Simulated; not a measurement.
# Rb2Cu6S3, PBEsol: a self-consistent calculation at fixed positions

Program: an electronic-structure code (development build), plane waves with its own PAW datasets. The cell is a crystal's, with a point defect. It was generated, and needn't be a real material.

## Input

Lengths are in Å, energies in eV and positions fractional. Keys for the starting density, mixing and convergence are left out.

```yaml
crystal:
  lattice:
    - [0.000782, 3.976926, 0.000507]
    - [7.477966, -1.986993, -0.002123]
    - [3.196964, -0.000368, -7.812192]
  atoms:
    - { symbol: Rb, position: [0.081623, 0.298534, 0.923193] }
    - { symbol: Rb, position: [0.835822, 0.716781, 0.079346] }
    - { symbol: Cu, position: [0.561383, 0.169459, 0.370133] }
    - { symbol: Cu, position: [0.400048, 0.786522, 0.63543] }
    - { symbol: Cu, position: [0.669137, 0.346992, 0.578449] }
    - { symbol: Cu, position: [0.28975, 0.583294, 0.412753] }
    - { symbol: Cu, position: [0.035797, 0.129792, 0.598254] }
    - { symbol: Cu, position: [0.962485, 0.872912, 0.397783] }
    - { symbol: S, position: [0.50023, 0.964672, 0.248337] }
    - { symbol: S, position: [0.124765, 0.38922, 0.332477] }
    - { symbol: S, position: [0.826956, 0.615047, 0.689208] }
kpoints:
  mp_grid: { grid: [5, 3, 3], shift: [0.0, 0.0, 0.0] }
magnetization:
  spin_polarized: false
scf:
  occupations: { method: fermi_dirac }
  lower_state_search: "off"
hamiltonian:
  pseudopotentials: { kind: paw }
  xc: pbesol
basis:
  ecutwfc: 420
```

## Result

- Free energy: -48622.2388 eV per cell, -4420.2035 eV per atom (its zero depends on the PAW datasets)
- Energy extrapolated to zero smearing: -48622.2321 eV per cell
- Valence electrons: 150
- k-points at the start of the run: 23
- Spin: not polarised

Electrons near each atom are the smooth valence density's integral over a sphere (radii in Å: Rb 1.40, Cu 1.40, S 1.32). The spheres may overlap, only waves up to 11 Å⁻¹ are summed, and the values aren't ionic charges.

| Atom | Electrons |
|---|---|
| Rb 1 | 7.47 |
| Rb 2 | 7.48 |
| Cu 3 | 18.68 |
| Cu 4 | 18.46 |
| Cu 5 | 18.46 |
| Cu 6 | 19.03 |
| Cu 7 | 18.40 |
| Cu 8 | 18.60 |
| S 9 | 5.46 |
| S 10 | 5.92 |
| S 11 | 5.36 |

Long-wave Fourier components of the smooth valence density, as its integral over the cell times exp(-iG·r), in electrons:

| h k l | d, Å | Re | Im |
|---|---|---|---|
| 0 0 1 | 7.811 | -76.2 | -5.88 |
| 0 1 0 | 6.920 | 5.26 | -2.82 |
| 0 1 1 | 6.559 | -2.04 | -0.39 |
| 0 1 -1 | 4.416 | -9.60 | 9.71 |
| 0 1 2 | 4.138 | -5.16 | -8.42 |
| 0 0 2 | 3.906 | 20.4 | 1.56 |
| 1 0 0 | 3.823 | -0.30 | -2.07 |
| 1 -1 0 | 3.822 | -7.08 | 4.25 |
| 0 2 1 | 3.730 | 0.59 | -10.9 |
| 1 0 1 | 3.585 | 7.46 | 7.18 |
| 1 -1 -1 | 3.585 | 16.2 | -1.42 |
| 0 2 0 | 3.460 | -25.4 | -2.98 |
| 1 0 -1 | 3.300 | 8.04 | 1.99 |
| 1 -1 1 | 3.299 | 0.54 | 1.23 |

This state isn't known to be the ground state.
